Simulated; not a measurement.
# IrO5Ba2Sr, PBE: a self-consistent calculation at fixed positions

Program: an electronic-structure code (development build), plane waves with its own PAW datasets. The cell is a crystal's, with a point defect. It was generated, and needn't be a real material.

## Input

Lengths are in Å, energies in eV and positions fractional. Keys for the starting density, mixing and convergence are left out.

```yaml
crystal:
  lattice:
    - [6.008228, 0.01238, 0.015978]
    - [2.971188, 5.323654, 0.025025]
    - [2.977096, 1.777536, 4.943512]
  atoms:
    - { symbol: Ir, position: [0.519761, 0.505196, 0.487934] }
    - { symbol: O, position: [0.73821, 0.729344, 0.268054] }
    - { symbol: O, position: [0.26428, 0.713853, 0.733638] }
    - { symbol: O, position: [0.725016, 0.263002, 0.742796] }
    - { symbol: O, position: [0.284173, 0.274701, 0.727604] }
    - { symbol: O, position: [0.708872, 0.288565, 0.27259] }
    - { symbol: Ba, position: [0.259974, 0.243444, 0.243767] }
    - { symbol: Ba, position: [0.755916, 0.745766, 0.755124] }
    - { symbol: Sr, position: [0.013077, 0.003491, 0.007914] }
kpoints:
  mp_grid: { grid: [4, 4, 4], shift: [0.5, 0.0, 0.5] }
magnetization:
  spin_polarized: false
scf:
  occupations: { method: gaussian, width: 0.0149 }
  lower_state_search: "off"
hamiltonian:
  pseudopotentials: { kind: paw }
  xc: pbe
basis:
  ecutwfc: 420
```

## Result

- Free energy: -30220.0277 eV per cell, -3357.7809 eV per atom (its zero depends on the PAW datasets)
- Energy extrapolated to zero smearing: -30220.0273 eV per cell
- Valence electrons: 77
- k-points at the start of the run: 32
- Spin: not polarised

Electrons near each atom are the smooth valence density's integral over a sphere (radii in Å: Ir 1.40, O 0.95, Ba 1.40, Sr 1.40). The spheres may overlap, only waves up to 11 Å⁻¹ are summed, and the values aren't ionic charges.

| Atom | Electrons |
|---|---|
| Ir 1 | 16.69 |
| O 2 | 5.69 |
| O 3 | 5.64 |
| O 4 | 5.62 |
| O 5 | 5.66 |
| O 6 | 5.70 |
| Ba 7 | 7.33 |
| Ba 8 | 7.33 |
| Sr 9 | 8.29 |

Long-wave Fourier components of the smooth valence density, as its integral over the cell times exp(-iG·r), in electrons:

| h k l | d, Å | Re | Im |
|---|---|---|---|
| 0 1 0 | 4.999 | -10.9 | -5.26 |
| 1 0 0 | 4.943 | -10.8 | 6.44 |
| 0 0 1 | 4.930 | -8.84 | 4.30 |
| 1 1 1 | 4.926 | -11.2 | 5.53 |
| 0 1 1 | 4.323 | 14.0 | -0.28 |
| 1 0 1 | 4.272 | 24.0 | -1.81 |
| 1 1 0 | 4.264 | 13.4 | -0.38 |
| 1 -1 0 | 3.059 | 18.0 | -4.10 |
| 1 2 1 | 3.048 | 8.98 | -1.33 |
| 0 1 -1 | 3.031 | 17.3 | 0.09 |
| 1 0 -1 | 3.024 | 8.34 | -2.12 |
| 1 1 2 | 3.019 | 17.3 | -2.58 |
| 2 1 1 | 3.004 | 17.0 | -2.19 |
| 0 2 1 | 2.618 | -2.05 | -4.61 |

This state isn't known to be the ground state.
